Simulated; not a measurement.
# Cu2GeZnS4, BLYP +U: a self-consistent calculation at fixed positions

Program: an electronic-structure code (development build), plane waves with its own PAW datasets. The cell is a known structure type with other elements put in, at an estimated volume. It was generated, and needn't be a real material.

## Input

Lengths are in Å, energies in eV and positions fractional. Keys for the starting density, mixing and convergence are left out.

```yaml
crystal:
  lattice:
    - [0.0, 5.441043, 0.0]
    - [5.441043, 0.0, 0.0]
    - [2.720521, 2.720521, -5.356097]
  atoms:
    - { symbol: Cu, position: [0.25, 0.75, 0.5], spin: 1, spin_axis: [0.77128, 0.21918, -0.59757] }
    - { symbol: Cu, position: [0.75, 0.25, 0.5], spin: 1, spin_axis: [-0.67688, -0.29245, -0.67551] }
    - { symbol: Ge, position: [0.5, 0.5, 0.0] }
    - { symbol: Zn, position: [0.0, 0.0, 0.0] }
    - { symbol: S, position: [0.3794, 0.3794, 0.7526] }
    - { symbol: S, position: [0.6206, 0.132, 0.2474] }
    - { symbol: S, position: [0.868, 0.868, 0.7526] }
    - { symbol: S, position: [0.132, 0.6206, 0.2474] }
kpoints:
  mp_grid: { grid: [4, 4, 4], shift: [0.0, 0.0, 0.0] }
magnetization:
  noncollinear: true
  spin_orbit: false
scf:
  occupations: { method: fermi_dirac }
hamiltonian:
  pseudopotentials: { kind: paw }
  xc: blyp
  hubbard:
    projectors: all-electron-ortho-atomic
    sites: [{ species: Cu, l: d, u: 2.02, j: 0.99 }]
basis:
  ecutwfc: 420
```

## Result

- Free energy: -24532.1787 eV per cell, -3066.5223 eV per atom (its zero depends on the PAW datasets)
- Energy extrapolated to zero smearing: -24532.1736 eV per cell
- Valence electrons: 88
- k-points at the start of the run: 64
- Spin: spinor wavefunctions, with every site's spin moment under 0.01 μB

Electrons near each atom are the smooth valence density's integral over a sphere (radii in Å: Cu 1.40, Ge 1.40, Zn 1.40, S 1.32). The spheres may overlap, only waves up to 11 Å⁻¹ are summed, and the values aren't ionic charges.

| Atom | Electrons |
|---|---|
| Cu 1 | 18.65 |
| Cu 2 | 18.65 |
| Ge 3 | 13.12 |
| Zn 4 | 11.37 |
| S 5 | 5.43 |
| S 6 | 5.43 |
| S 7 | 5.43 |
| S 8 | 5.43 |

Eigenvalues of the Hubbard occupation matrices (spin and orbital together):

- Cu 1 3d: 0.97 0.97 0.98 0.98 0.98 0.98 0.99 0.99 0.99 0.99
- Cu 2 3d: 0.97 0.97 0.98 0.98 0.98 0.98 0.99 0.99 0.99 0.99

Long-wave Fourier components of the smooth valence density, as its integral over the cell times exp(-iG·r), in electrons:

| h k l | d, Å | Re | Im |
|---|---|---|---|
| 0 0 1 | 5.356 | -11.8 | 0.00 |
| 0 1 0 | 4.851 | -1.97 | 0.00 |
| 1 0 0 | 4.851 | -1.97 | 0.00 |
| 0 1 1 | 4.851 | -1.97 | 0.00 |
| 1 0 1 | 4.851 | -1.97 | 0.00 |
| 1 -1 0 | 3.847 | -11.9 | 0.00 |
| 1 1 1 | 3.847 | -11.9 | 0.00 |
| 1 1 0 | 3.125 | 48.1 | 11.3 |
| 1 -1 1 | 3.125 | 48.1 | 11.3 |
| 1 -1 -1 | 3.125 | 48.1 | -11.3 |
| 1 1 2 | 3.125 | 48.1 | -11.3 |
| 0 1 -1 | 2.985 | -0.82 | 0.00 |
| 1 0 -1 | 2.985 | -0.82 | 0.00 |
| 0 1 2 | 2.985 | -0.82 | 0.00 |

This state isn't known to be the ground state.
